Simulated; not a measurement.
# GePrPt, PBE: a self-consistent calculation at fixed positions

Program: an electronic-structure code (development build), plane waves with its own PAW datasets. The cell is a known structure type with other elements put in, then strained and with its atoms displaced. It was generated, and needn't be a real material.

## Input

Lengths are in Å, energies in eV and positions fractional. Keys for the starting density, mixing and convergence are left out.

```yaml
crystal:
  lattice:
    - [-0.029678, 3.217323, 3.292637]
    - [3.217264, 0.012705, 3.250254]
    - [3.256372, 3.214048, -0.026403]
  atoms:
    - { symbol: Ge, position: [0.550107, 0.439231, 0.50469] }
    - { symbol: Pr, position: [0.009772, 0.952605, 0.002796] }
    - { symbol: Pt, position: [0.255165, 0.238663, 0.245667] }
kpoints:
  mp_grid: { grid: [5, 5, 5], shift: [0.0, 0.0, 0.5] }
magnetization:
  spin_polarized: false
scf:
  occupations: { method: fermi_dirac }
  lower_state_search: "off"
hamiltonian:
  pseudopotentials: { kind: paw }
  xc: pbe
basis:
  ecutwfc: 420
```

## Result

- Free energy: -23754.6017 eV per cell, -7918.2006 eV per atom (its zero depends on the PAW datasets)
- Energy extrapolated to zero smearing: -23754.4319 eV per cell
- Valence electrons: 45
- k-points at the start of the run: 63
- Spin: not polarised

Electrons near each atom are the smooth valence density's integral over a sphere (radii in Å: Ge 1.40, Pr 1.40, Pt 1.40). The spheres may overlap, only waves up to 11 Å⁻¹ are summed, and the values aren't ionic charges.

| Atom | Electrons |
|---|---|
| Ge 1 | 12.83 |
| Pr 2 | 10.59 |
| Pt 3 | 17.12 |

Long-wave Fourier components of the smooth valence density, as its integral over the cell times exp(-iG·r), in electrons:

| h k l | d, Å | Re | Im |
|---|---|---|---|
| 1 0 0 | 3.779 | -3.38 | -10.1 |
| 0 0 1 | 3.774 | -3.12 | -12.8 |
| 1 1 1 | 3.734 | -4.51 | 14.1 |
| 0 1 0 | 3.715 | -2.16 | -14.7 |
| 1 1 0 | 3.284 | 4.51 | 1.71 |
| 0 1 1 | 3.251 | 3.85 | 4.07 |
| 1 0 1 | 3.209 | 3.99 | -3.82 |
| 1 0 -1 | 2.335 | 19.5 | -2.93 |
| 2 1 1 | 2.301 | 19.1 | -1.40 |
| 0 1 -1 | 2.290 | 18.5 | 4.60 |
| 1 1 2 | 2.287 | 19.2 | 1.48 |
| 1 2 1 | 2.287 | 18.1 | 6.01 |
| 1 -1 0 | 2.280 | 17.1 | -7.11 |
| 2 1 0 | 1.988 | -4.75 | 8.40 |

This state isn't known to be the ground state.
